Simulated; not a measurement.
# H8Ba4, PBE: a self-consistent calculation at fixed positions

Program: an electronic-structure code (development build), plane waves with its own PAW datasets. The cell is strained, with displaced atoms. It was generated, and needn't be a real material.

## Input

Lengths are in Å, energies in eV and positions fractional. Keys for the starting density, mixing and convergence are left out.

```yaml
crystal:
  lattice:
    - [7.010099, 0.034149, 0.002936]
    - [0.020956, 4.26676, -0.032091]
    - [0.003397, -0.060502, 7.95555]
  atoms:
    - { symbol: H, position: [0.039551, 0.235165, 0.17004] }
    - { symbol: H, position: [0.452679, 0.74986, 0.681232] }
    - { symbol: H, position: [0.543871, 0.261378, 0.324386] }
    - { symbol: H, position: [0.959304, 0.746282, 0.826985] }
    - { symbol: Ba, position: [0.260563, 0.251596, 0.882106] }
    - { symbol: Ba, position: [0.23299, 0.743074, 0.382544] }
    - { symbol: Ba, position: [0.758217, 0.251268, 0.612267] }
    - { symbol: Ba, position: [0.736413, 0.75065, 0.111975] }
    - { symbol: H, position: [0.648355, 0.252867, 0.909724] }
    - { symbol: H, position: [0.855815, 0.740834, 0.414926] }
    - { symbol: H, position: [0.141165, 0.259995, 0.585487] }
    - { symbol: H, position: [0.355486, 0.742649, 0.079673] }
kpoints:
  mp_grid: { grid: [3, 4, 3], shift: [0.5, 0.0, 0.0] }
magnetization:
  spin_polarized: false
scf:
  occupations: { method: fermi_dirac }
  lower_state_search: "off"
hamiltonian:
  pseudopotentials: { kind: paw }
  xc: pbe
basis:
  ecutwfc: 420
```

## Result

- Free energy: -23931.0553 eV per cell, -1994.2546 eV per atom (its zero depends on the PAW datasets)
- Energy extrapolated to zero smearing: -23931.0553 eV per cell
- Valence electrons: 48
- k-points at the start of the run: 19
- Spin: not polarised

Electrons near each atom are the smooth valence density's integral over a sphere (radii in Å: H 0.66, Ba 1.40). The spheres may overlap, only waves up to 11 Å⁻¹ are summed, and the values aren't ionic charges.

| Atom | Electrons |
|---|---|
| H 1 | 0.60 |
| H 2 | 0.60 |
| H 3 | 0.60 |
| H 4 | 0.60 |
| Ba 5 | 7.34 |
| Ba 6 | 7.33 |
| Ba 7 | 7.34 |
| Ba 8 | 7.33 |
| H 9 | 0.64 |
| H 10 | 0.64 |
| H 11 | 0.64 |
| H 12 | 0.64 |

Long-wave Fourier components of the smooth valence density, as its integral over the cell times exp(-iG·r), in electrons:

| h k l | d, Å | Re | Im |
|---|---|---|---|
| 0 0 1 | 7.955 | 0.09 | 0.12 |
| 1 0 0 | 7.010 | 0.11 | 0.04 |
| 1 0 1 | 5.262 | -1.91 | -0.24 |
| 1 0 -1 | 5.257 | -2.06 | 0.16 |
| 0 1 0 | 4.266 | -0.51 | 0.00 |
| 0 0 2 | 3.977 | 2.28 | 0.18 |
| 0 1 -1 | 3.784 | -11.2 | 0.23 |
| 0 1 1 | 3.736 | 11.5 | 0.32 |
| 1 1 0 | 3.660 | 0.16 | 0.35 |
| 1 -1 0 | 3.629 | 0.00 | 0.06 |
| 2 0 0 | 3.505 | -15.2 | -0.59 |
| 1 0 2 | 3.461 | 13.9 | 0.76 |
| 1 0 -2 | 3.458 | -13.6 | 0.32 |
| 1 1 -1 | 3.341 | -10.3 | -0.07 |

This state isn't known to be the ground state.
